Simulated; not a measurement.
# HgSnCu2Se4, PBE with spin-orbit coupling: a self-consistent calculation at fixed positions

Program: an electronic-structure code (development build), plane waves with its own PAW datasets. The cell is a known structure type with other elements put in, then strained and with its atoms displaced. It was generated, and needn't be a real material.

## Input

Lengths are in Å, energies in eV and positions fractional. Keys for the starting density, mixing and convergence are left out.

```yaml
crystal:
  lattice:
    - [-0.053105, 5.870994, -0.04825]
    - [5.88739, -0.053105, 0.085391]
    - [2.834044, 2.955899, -5.624925]
  atoms:
    - { symbol: Hg, position: [0.003181, 0.001983, 3.7e-05] }
    - { symbol: Sn, position: [0.491758, 0.494305, 0.010833] }
    - { symbol: Cu, position: [0.265281, 0.750376, 0.48979], spin: 1, spin_axis: [0.40733, 0.42484, -0.80845] }
    - { symbol: Cu, position: [0.73651, 0.249167, 0.513285], spin: 1, spin_axis: [0.40733, 0.42484, -0.80845] }
    - { symbol: Se, position: [0.600086, 0.609287, 0.265926] }
    - { symbol: Se, position: [0.397844, 0.879291, 0.727859] }
    - { symbol: Se, position: [0.128447, 0.126399, 0.25735] }
    - { symbol: Se, position: [0.882601, 0.398519, 0.729351] }
kpoints:
  mp_grid: { grid: [4, 4, 3], shift: [0.0, 0.0, 0.0] }
magnetization:
  noncollinear: true
  spin_orbit: true
scf:
  occupations: { method: fermi_dirac }
hamiltonian:
  pseudopotentials: { kind: paw_fr }
  xc: pbe
basis:
  ecutwfc: 420
```

## Result

- Free energy: -55010.1523 eV per cell, -6876.2690 eV per atom (its zero depends on the PAW datasets)
- Energy extrapolated to zero smearing: -55010.1427 eV per cell
- Valence electrons: 136
- k-points at the start of the run: 48
- Spin: spinor wavefunctions, with every site's spin moment under 0.01 μB

Electrons near each atom are the smooth valence density's integral over a sphere (radii in Å: Hg 1.40, Sn 1.40, Cu 1.40, Se 1.40). The spheres may overlap, only waves up to 11 Å⁻¹ are summed, and the values aren't ionic charges.

| Atom | Electrons |
|---|---|
| Hg 1 | 18.66 |
| Sn 2 | 12.42 |
| Cu 3 | 18.59 |
| Cu 4 | 18.52 |
| Se 5 | 15.19 |
| Se 6 | 15.11 |
| Se 7 | 15.18 |
| Se 8 | 15.12 |

Long-wave Fourier components of the smooth valence density, as its integral over the cell times exp(-iG·r), in electrons:

| h k l | d, Å | Re | Im |
|---|---|---|---|
| 0 0 1 | 5.641 | -11.9 | -0.59 |
| 0 1 0 | 5.281 | 3.66 | -0.44 |
| 1 0 1 | 5.242 | 4.13 | 0.18 |
| 1 0 0 | 5.173 | 0.03 | -1.72 |
| 0 1 1 | 5.157 | 6.27 | -0.66 |
| 1 -1 0 | 4.193 | -7.05 | 1.07 |
| 1 1 1 | 4.120 | -7.22 | -2.09 |
| 1 -1 1 | 3.418 | 55.2 | -47.8 |
| 1 1 0 | 3.341 | 51.0 | -45.5 |
| 1 -1 -1 | 3.315 | 53.2 | 46.4 |
| 1 1 2 | 3.313 | 51.3 | 44.4 |
| 0 1 -1 | 3.212 | 4.89 | -1.53 |
| 1 0 2 | 3.190 | 7.70 | 0.42 |
| 1 0 -1 | 3.144 | 12.6 | -2.19 |

This state isn't known to be the ground state.
